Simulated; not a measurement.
# V4Zr2, a composed functional: a self-consistent calculation at fixed positions

Program: an electronic-structure code (development build), plane waves with its own PAW datasets. The cell is strained, with displaced atoms. It was generated, and needn't be a real material.

## Input

Lengths are in Å, energies in eV and positions fractional. Keys for the starting density, mixing and convergence are left out.

```yaml
crystal:
  lattice:
    - [0.013458, 3.839601, 3.838262]
    - [3.874549, 0.018024, 3.833696]
    - [3.862838, 3.823323, 0.029736]
  atoms:
    - { symbol: V, position: [0.613621, 0.636146, 0.61427] }
    - { symbol: V, position: [0.133556, 0.579911, 0.608611] }
    - { symbol: V, position: [0.653237, 0.612461, 0.167925] }
    - { symbol: V, position: [0.677542, 0.128994, 0.625734] }
    - { symbol: Zr, position: [0.965911, 0.000175, 0.984331] }
    - { symbol: Zr, position: [0.240123, 0.246602, 0.218728] }
kpoints:
  mp_grid: { grid: [4, 4, 4], shift: [0.0, 0.0, 0.5] }
magnetization:
  spin_polarized: false
scf:
  occupations: { method: fermi_dirac }
  lower_state_search: "off"
hamiltonian:
  pseudopotentials: { kind: paw }
  xc:
    exchange: { pbe: { weight: 1.0, kappa: 0.917, mu: 0.1327 } }
    correlation: { pbe: { weight: 1.0, beta: 0.0777 } }
basis:
  ecutwfc: 420
```

## Result

- Free energy: -19781.1902 eV per cell, -3296.8650 eV per atom (its zero depends on the PAW datasets)
- Energy extrapolated to zero smearing: -19780.9996 eV per cell
- Valence electrons: 76
- k-points at the start of the run: 32
- Spin: not polarised

Electrons near each atom are the smooth valence density's integral over a sphere (radii in Å: V 1.40, Zr 1.40). The spheres may overlap, only waves up to 11 Å⁻¹ are summed, and the values aren't ionic charges.

| Atom | Electrons |
|---|---|
| V 1 | 12.20 |
| V 2 | 12.07 |
| V 3 | 12.27 |
| V 4 | 12.23 |
| Zr 5 | 9.97 |
| Zr 6 | 9.95 |

Long-wave Fourier components of the smooth valence density, as its integral over the cell times exp(-iG·r), in electrons:

| h k l | d, Å | Re | Im |
|---|---|---|---|
| 1 1 1 | 4.452 | -11.1 | 0.75 |
| 1 0 0 | 4.431 | -2.64 | 10.4 |
| 0 1 0 | 4.424 | -8.11 | 3.63 |
| 0 0 1 | 4.406 | -8.09 | 4.28 |
| 0 1 1 | 3.862 | 6.03 | -0.37 |
| 1 0 1 | 3.822 | 1.80 | 0.04 |
| 1 1 0 | 3.821 | 0.09 | 0.15 |
| 1 2 1 | 2.725 | 8.76 | 8.22 |
| 1 1 2 | 2.717 | 9.74 | 8.42 |
| 1 -1 0 | 2.716 | 10.7 | 5.21 |
| 2 1 1 | 2.715 | 6.83 | -7.74 |
| 1 0 -1 | 2.707 | 9.97 | -2.08 |
| 0 1 -1 | 2.690 | 10.3 | -3.52 |
| 1 2 2 | 2.331 | 8.21 | -18.5 |

This state isn't known to be the ground state.
